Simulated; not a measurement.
# Nb4Se8Ga, PBE: a self-consistent calculation at fixed positions

Program: an electronic-structure code (development build), plane waves with its own PAW datasets. The cell is strained, with displaced atoms. It was generated, and needn't be a real material.

## Input

Lengths are in Å, energies in eV and positions fractional. Keys for the starting density, mixing and convergence are left out.

```yaml
crystal:
  lattice:
    - [-0.021709, 5.122616, 5.155443]
    - [5.109082, -0.015483, 5.149216]
    - [5.098683, 5.10599, -0.005083]
  atoms:
    - { symbol: Nb, position: [0.389394, 0.416372, 0.372436] }
    - { symbol: Nb, position: [0.828314, 0.415245, 0.389318] }
    - { symbol: Nb, position: [0.418891, 0.390488, 0.801431] }
    - { symbol: Nb, position: [0.396286, 0.826964, 0.386745] }
    - { symbol: Se, position: [0.618535, 0.651695, 0.635666] }
    - { symbol: Se, position: [0.077521, 0.622289, 0.652699] }
    - { symbol: Se, position: [0.627162, 0.64624, 0.089768] }
    - { symbol: Se, position: [0.634916, 0.090566, 0.629839] }
    - { symbol: Se, position: [0.137921, 0.152079, 0.120726] }
    - { symbol: Se, position: [0.573996, 0.145102, 0.136097] }
    - { symbol: Se, position: [0.111871, 0.14418, 0.601666] }
    - { symbol: Se, position: [0.146752, 0.602284, 0.10157] }
    - { symbol: Ga, position: [0.996834, 0.994208, 0.984063] }
kpoints:
  mp_grid: { grid: [3, 3, 3], shift: [0.5, 0.0, 0.0] }
magnetization:
  spin_polarized: false
scf:
  occupations: { method: fermi_dirac }
  lower_state_search: "off"
hamiltonian:
  pseudopotentials: { kind: paw }
  xc: pbe
basis:
  ecutwfc: 420
```

## Result

- Free energy: -65753.9318 eV per cell, -5057.9948 eV per atom (its zero depends on the PAW datasets)
- Energy extrapolated to zero smearing: -65753.8169 eV per cell
- Valence electrons: 193
- k-points at the start of the run: 14
- Spin: not polarised

Electrons near each atom are the smooth valence density's integral over a sphere (radii in Å: Nb 1.40, Se 1.40, Ga 1.40). The spheres may overlap, only waves up to 11 Å⁻¹ are summed, and the values aren't ionic charges.

| Atom | Electrons |
|---|---|
| Nb 1 | 11.44 |
| Nb 2 | 11.45 |
| Nb 3 | 11.60 |
| Nb 4 | 11.49 |
| Se 5 | 15.35 |
| Se 6 | 15.08 |
| Se 7 | 15.27 |
| Se 8 | 15.14 |
| Se 9 | 15.13 |
| Se 10 | 15.25 |
| Se 11 | 15.25 |
| Se 12 | 15.26 |
| Ga 13 | 12.21 |

Long-wave Fourier components of the smooth valence density, as its integral over the cell times exp(-iG·r), in electrons:

| h k l | d, Å | Re | Im |
|---|---|---|---|
| 1 0 0 | 5.941 | -10.9 | -10.0 |
| 0 1 0 | 5.932 | -11.2 | -8.09 |
| 0 0 1 | 5.916 | -4.62 | -5.57 |
| 1 1 1 | 5.908 | -8.53 | 14.5 |
| 1 1 0 | 5.155 | 3.65 | -1.00 |
| 1 0 1 | 5.122 | 4.55 | 0.31 |
| 0 1 1 | 5.115 | 4.80 | 1.54 |
| 1 0 -1 | 3.635 | 14.4 | -10.1 |
| 2 1 1 | 3.634 | 13.2 | 0.38 |
| 0 1 -1 | 3.633 | 12.2 | -0.30 |
| 1 -1 0 | 3.631 | 13.5 | 4.53 |
| 1 2 1 | 3.627 | 14.0 | 3.21 |
| 1 1 2 | 3.608 | 11.9 | 3.71 |
| 2 1 0 | 3.108 | 14.3 | -12.1 |

This state isn't known to be the ground state.
